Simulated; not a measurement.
# LuBi2O4Hf, r2SCAN: a self-consistent calculation at fixed positions

Program: an electronic-structure code (development build), plane waves with its own PAW datasets. The cell is a known structure type with other elements put in, then strained and with its atoms displaced. It was generated, and needn't be a real material.

## Input

Lengths are in Å, energies in eV and positions fractional. Keys for the starting density, mixing and convergence are left out.

```yaml
crystal:
  lattice:
    - [3.66072, 0.009831, -0.001682]
    - [0.009831, 3.657533, -0.000414]
    - [-0.003994, -0.000982, 8.646858]
  atoms:
    - { symbol: Lu, position: [0.023381, 0.012291, 0.990031] }
    - { symbol: Bi, position: [0.489263, 0.488242, 0.73208] }
    - { symbol: Bi, position: [0.480478, 0.522388, 0.276854] }
    - { symbol: O, position: [0.528875, 0.0146, 0.871953] }
    - { symbol: O, position: [0.958939, 0.46059, 0.843972] }
    - { symbol: O, position: [0.518361, 0.99843, 0.156859] }
    - { symbol: O, position: [0.006396, 0.516975, 0.149071] }
    - { symbol: Hf, position: [0.986725, 0.010989, 0.500431] }
kpoints:
  mp_grid: { grid: [5, 5, 2], shift: [0.0, 0.5, 0.0] }
magnetization:
  spin_polarized: false
scf:
  occupations: { method: fermi_dirac }
  lower_state_search: "off"
hamiltonian:
  pseudopotentials: { kind: paw }
  xc: r2scan
basis:
  ecutwfc: 500
```

## Result

- Free energy: -57571.2943 eV per cell, -7196.4118 eV per atom (its zero depends on the PAW datasets)
- Energy extrapolated to zero smearing: -57571.2189 eV per cell
- Valence electrons: 105
- k-points at the start of the run: 26
- Spin: not polarised

Electrons near each atom are the smooth valence density's integral over a sphere (radii in Å: Lu 1.40, Bi 1.40, O 0.95, Hf 1.40). The spheres may overlap, only waves up to 11 Å⁻¹ are summed, and the values aren't ionic charges.

| Atom | Electrons |
|---|---|
| Lu 1 | 23.41 |
| Bi 2 | 13.15 |
| Bi 3 | 13.14 |
| O 4 | 5.90 |
| O 5 | 5.92 |
| O 6 | 5.84 |
| O 7 | 5.84 |
| Hf 8 | 23.83 |

Long-wave Fourier components of the smooth valence density, as its integral over the cell times exp(-iG·r), in electrons:

| h k l | d, Å | Re | Im |
|---|---|---|---|
| 0 0 1 | 8.647 | 9.13 | 1.13 |
| 0 0 2 | 4.323 | 15.2 | 3.76 |
| 1 0 0 | 3.661 | 19.4 | -0.42 |
| 0 1 0 | 3.658 | 19.9 | -3.28 |
| 1 0 -1 | 3.372 | 3.41 | -4.07 |
| 1 0 1 | 3.370 | 0.14 | -0.88 |
| 0 1 -1 | 3.369 | -0.75 | -1.42 |
| 0 1 1 | 3.368 | 6.63 | -0.39 |
| 0 0 3 | 2.882 | -10.3 | 4.32 |
| 1 0 -2 | 2.795 | 46.6 | -0.90 |
| 0 1 -2 | 2.793 | 46.2 | -4.28 |
| 1 0 2 | 2.792 | 44.5 | 0.36 |
| 0 1 2 | 2.792 | 49.3 | -0.88 |
| 1 1 0 | 2.594 | 28.2 | -2.32 |

This state isn't known to be the ground state.
